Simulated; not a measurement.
# Lu2Si2F7, LDA: a self-consistent calculation at fixed positions

Program: an electronic-structure code (development build), plane waves with its own PAW datasets. The cell is a known structure type with other elements put in, then strained and with its atoms displaced. It was generated, and needn't be a real material.

## Input

Lengths are in Å, energies in eV and positions fractional. Keys for the starting density, mixing and convergence are left out.

```yaml
crystal:
  lattice:
    - [3.4691, 4.536256, 0.005878]
    - [3.459513, -4.528919, 0.001662]
    - [0.997706, -0.001137, -4.712627]
  atoms:
    - { symbol: Lu, position: [0.30632, 0.69805, 0.002891] }
    - { symbol: Lu, position: [0.698005, 0.307316, 0.004415] }
    - { symbol: Si, position: [0.222157, 0.231867, 0.573562] }
    - { symbol: Si, position: [0.78771, 0.765595, 0.410696] }
    - { symbol: F, position: [0.001782, 0.004845, 0.495943] }
    - { symbol: F, position: [0.382217, 0.390139, 0.283639] }
    - { symbol: F, position: [0.611834, 0.61738, 0.706493] }
    - { symbol: F, position: [0.383324, 0.07733, 0.789735] }
    - { symbol: F, position: [0.91234, 0.617604, 0.204049] }
    - { symbol: F, position: [0.617018, 0.916626, 0.222454] }
    - { symbol: F, position: [0.08632, 0.386589, 0.777629] }
kpoints:
  mp_grid: { grid: [4, 4, 4], shift: [0.0, 0.5, 0.5] }
magnetization:
  spin_polarized: false
scf:
  occupations: { method: fermi_dirac }
  lower_state_search: "off"
hamiltonian:
  pseudopotentials: { kind: paw }
  xc: lda
basis:
  ecutwfc: 420
```

## Result

- Free energy: -35755.3168 eV per cell, -3250.4833 eV per atom (its zero depends on the PAW datasets)
- Energy extrapolated to zero smearing: -35755.1703 eV per cell
- Valence electrons: 107
- k-points at the start of the run: 32
- Spin: not polarised

Electrons near each atom are the smooth valence density's integral over a sphere (radii in Å: Lu 1.40, Si 1.40, F 0.96). The spheres may overlap, only waves up to 11 Å⁻¹ are summed, and the values aren't ionic charges.

| Atom | Electrons |
|---|---|
| Lu 1 | 23.10 |
| Lu 2 | 23.07 |
| Si 3 | 6.73 |
| Si 4 | 6.80 |
| F 5 | 6.88 |
| F 6 | 6.87 |
| F 7 | 6.84 |
| F 8 | 6.78 |
| F 9 | 6.86 |
| F 10 | 6.79 |
| F 11 | 6.82 |

Long-wave Fourier components of the smooth valence density, as its integral over the cell times exp(-iG·r), in electrons:

| h k l | d, Å | Re | Im |
|---|---|---|---|
| 1 0 0 | 5.435 | -15.2 | -0.04 |
| 0 1 0 | 5.423 | -15.7 | 0.60 |
| 0 0 1 | 4.714 | 34.0 | -1.31 |
| 1 -1 0 | 4.533 | -17.1 | 0.32 |
| 1 0 1 | 3.892 | -8.94 | 0.41 |
| 0 1 1 | 3.891 | -9.77 | 0.66 |
| 1 1 0 | 3.390 | 19.3 | -1.41 |
| 1 0 -1 | 3.302 | -22.8 | -0.06 |
| 0 1 -1 | 3.298 | -22.1 | 0.29 |
| 1 -1 -1 | 3.269 | -39.4 | -1.08 |
| 1 -1 1 | 3.266 | -39.7 | -1.19 |
| 1 1 1 | 3.068 | 40.9 | -1.55 |
| 2 -1 0 | 2.762 | 24.4 | -0.58 |
| 1 -2 0 | 2.758 | 22.8 | 0.09 |

This state isn't known to be the ground state.
